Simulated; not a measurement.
# K2S8Ce2B2, a composed functional: a self-consistent calculation at fixed positions

Program: an electronic-structure code (development build), plane waves with its own PAW datasets. The cell is a known structure type with other elements put in, at an estimated volume. It was generated, and needn't be a real material.

## Input

Lengths are in Å, energies in eV and positions fractional. Keys for the starting density, mixing and convergence are left out.

```yaml
crystal:
  lattice:
    - [6.362986, 0.0, 0.0]
    - [0.0, 6.431894, 0.0]
    - [-2.550919, 0.0, 8.075234]
  atoms:
    - { symbol: K, position: [0.7217, 0.25, 0.9329] }
    - { symbol: K, position: [0.2783, 0.75, 0.0671] }
    - { symbol: S, position: [0.0005, 0.9982, 0.2732] }
    - { symbol: S, position: [0.9995, 0.4982, 0.7268] }
    - { symbol: S, position: [0.9995, 0.0018, 0.7268] }
    - { symbol: S, position: [0.0005, 0.5018, 0.2732] }
    - { symbol: Ce, position: [0.76945, 0.25, 0.44972] }
    - { symbol: Ce, position: [0.23055, 0.75, 0.55028] }
    - { symbol: B, position: [0.212, 0.25, 0.3124] }
    - { symbol: B, position: [0.788, 0.75, 0.6876] }
    - { symbol: S, position: [0.4082, 0.25, 0.1634] }
    - { symbol: S, position: [0.5918, 0.75, 0.8366] }
    - { symbol: S, position: [0.3908, 0.25, 0.5621] }
    - { symbol: S, position: [0.6092, 0.75, 0.4379] }
kpoints:
  mp_grid: { grid: [3, 3, 3], shift: [0.5, 0.5, 0.5] }
magnetization:
  spin_polarized: false
scf:
  occupations: { method: fermi_dirac, width: 0.0327 }
  lower_state_search: standard
hamiltonian:
  pseudopotentials: { kind: paw }
  xc: { exchange: r2scan, correlation: pbesol }
total_charge: -2
basis:
  ecutwfc: 500
```

## Result

- Free energy: -23881.3813 eV per cell, -1705.8130 eV per atom (its zero depends on the PAW datasets)
- Energy extrapolated to zero smearing: -23881.3437 eV per cell
- Valence electrons: 98
- k-points at the start of the run: 10
- Spin: not polarised

Electrons near each atom are the smooth valence density's integral over a sphere (radii in Å: K 1.40, S 1.32, Ce 1.40, B 1.15). The spheres may overlap, only waves up to 11 Å⁻¹ are summed, and the values aren't ionic charges.

| Atom | Electrons |
|---|---|
| K 1 | 7.85 |
| K 2 | 7.85 |
| S 3 | 5.50 |
| S 4 | 5.50 |
| S 5 | 5.50 |
| S 6 | 5.50 |
| Ce 7 | 9.33 |
| Ce 8 | 9.33 |
| B 9 | 2.74 |
| B 10 | 2.74 |
| S 11 | 5.48 |
| S 12 | 5.48 |
| S 13 | 5.46 |
| S 14 | 5.46 |

Long-wave Fourier components of the smooth valence density, as its integral over the cell times exp(-iG·r), in electrons:

| h k l | d, Å | Re | Im |
|---|---|---|---|
| 0 0 1 | 8.075 | -14.3 | 0.00 |
| 1 0 0 | 6.067 | 4.59 | 0.00 |
| 1 0 -1 | 5.754 | 1.97 | 0.00 |
| 0 1 1 | 5.031 | -7.51 | 0.00 |
| 0 1 -1 | 5.031 | 7.51 | 0.00 |
| 1 1 0 | 4.414 | 13.8 | 0.00 |
| 1 -1 0 | 4.414 | -13.8 | 0.00 |
| 1 1 -1 | 4.288 | 0.46 | 0.00 |
| 1 -1 -1 | 4.288 | -0.46 | 0.00 |
| 1 0 1 | 4.272 | -10.2 | 0.00 |
| 0 0 2 | 4.038 | 3.51 | 0.00 |
| 1 0 -2 | 3.955 | 4.89 | 0.00 |
| 1 1 1 | 3.559 | 3.59 | 0.00 |
| 1 -1 1 | 3.559 | -3.59 | 0.00 |

This state isn't known to be the ground state.
